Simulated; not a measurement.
# Mg2Pb2Hf2S3, PBE: a self-consistent calculation at fixed positions

Program: an electronic-structure code (development build), plane waves with its own PAW datasets. The cell is a known structure type with other elements put in, at an estimated volume. It was generated, and needn't be a real material.

## Input

Lengths are in Å, energies in eV and positions fractional. Keys for the starting density, mixing and convergence are left out.

```yaml
crystal:
  lattice:
    - [1.932122, 3.346531, 0.0]
    - [-1.932122, 3.346531, 0.0]
    - [0.0, 0.0, 15.376731]
  atoms:
    - { symbol: Mg, position: [0.0, 0.0, 0.19477] }
    - { symbol: Mg, position: [0.0, 0.0, 0.80523] }
    - { symbol: Pb, position: [0.33333, 0.33334, 0.60123] }
    - { symbol: Pb, position: [0.66667, 0.66666, 0.39877] }
    - { symbol: Hf, position: [0.33333, 0.33334, 0.9106] }
    - { symbol: Hf, position: [0.66667, 0.66666, 0.0894] }
    - { symbol: S, position: [0.33333, 0.33334, 0.29817] }
    - { symbol: S, position: [0.66667, 0.66666, 0.70183] }
    - { symbol: S, position: [0.0, 0.0, 0.5] }
kpoints:
  mp_grid: { grid: [5, 5, 2], shift: [0.0, 0.0, 0.5] }
magnetization:
  spin_polarized: false
scf:
  occupations: { method: fermi_dirac }
  lower_state_search: "off"
hamiltonian:
  pseudopotentials: { kind: paw }
  xc: pbe
basis:
  ecutwfc: 420
```

## Result

- Free energy: -61806.6896 eV per cell, -6867.4100 eV per atom (its zero depends on the PAW datasets)
- Energy extrapolated to zero smearing: -61806.6068 eV per cell
- Valence electrons: 118
- k-points at the start of the run: 7
- Spin: not polarised

Electrons near each atom are the smooth valence density's integral over a sphere (radii in Å: Mg 1.40, Pb 1.40, Hf 1.40, S 1.32). The spheres may overlap, only waves up to 11 Å⁻¹ are summed, and the values aren't ionic charges.

| Atom | Electrons |
|---|---|
| Mg 1 | 9.17 |
| Mg 2 | 9.17 |
| Pb 3 | 12.11 |
| Pb 4 | 12.11 |
| Hf 5 | 23.74 |
| Hf 6 | 23.74 |
| S 7 | 5.38 |
| S 8 | 5.38 |
| S 9 | 5.50 |

Long-wave Fourier components of the smooth valence density, as its integral over the cell times exp(-iG·r), in electrons:

| h k l | d, Å | Re | Im |
|---|---|---|---|
| 0 0 1 | 15.377 | 18.7 | 0.00 |
| 0 0 2 | 7.688 | 10.6 | 0.00 |
| 0 0 3 | 5.126 | -10.0 | 0.00 |
| 0 0 4 | 3.844 | -31.2 | 0.00 |
| 0 1 0 | 3.346 | -11.8 | 0.00 |
| 1 0 0 | 3.346 | -11.8 | 0.00 |
| 1 1 0 | 3.346 | -11.8 | 0.00 |
| 0 1 1 | 3.270 | 14.1 | 0.00 |
| 0 1 -1 | 3.270 | -26.0 | 0.00 |
| 1 0 1 | 3.270 | 14.1 | 0.00 |
| 1 0 -1 | 3.270 | -26.0 | 0.00 |
| 1 1 1 | 3.270 | -26.0 | 0.00 |
| 1 1 -1 | 3.270 | 14.1 | 0.00 |
| 0 0 5 | 3.075 | -12.2 | 0.00 |

This state isn't known to be the ground state.
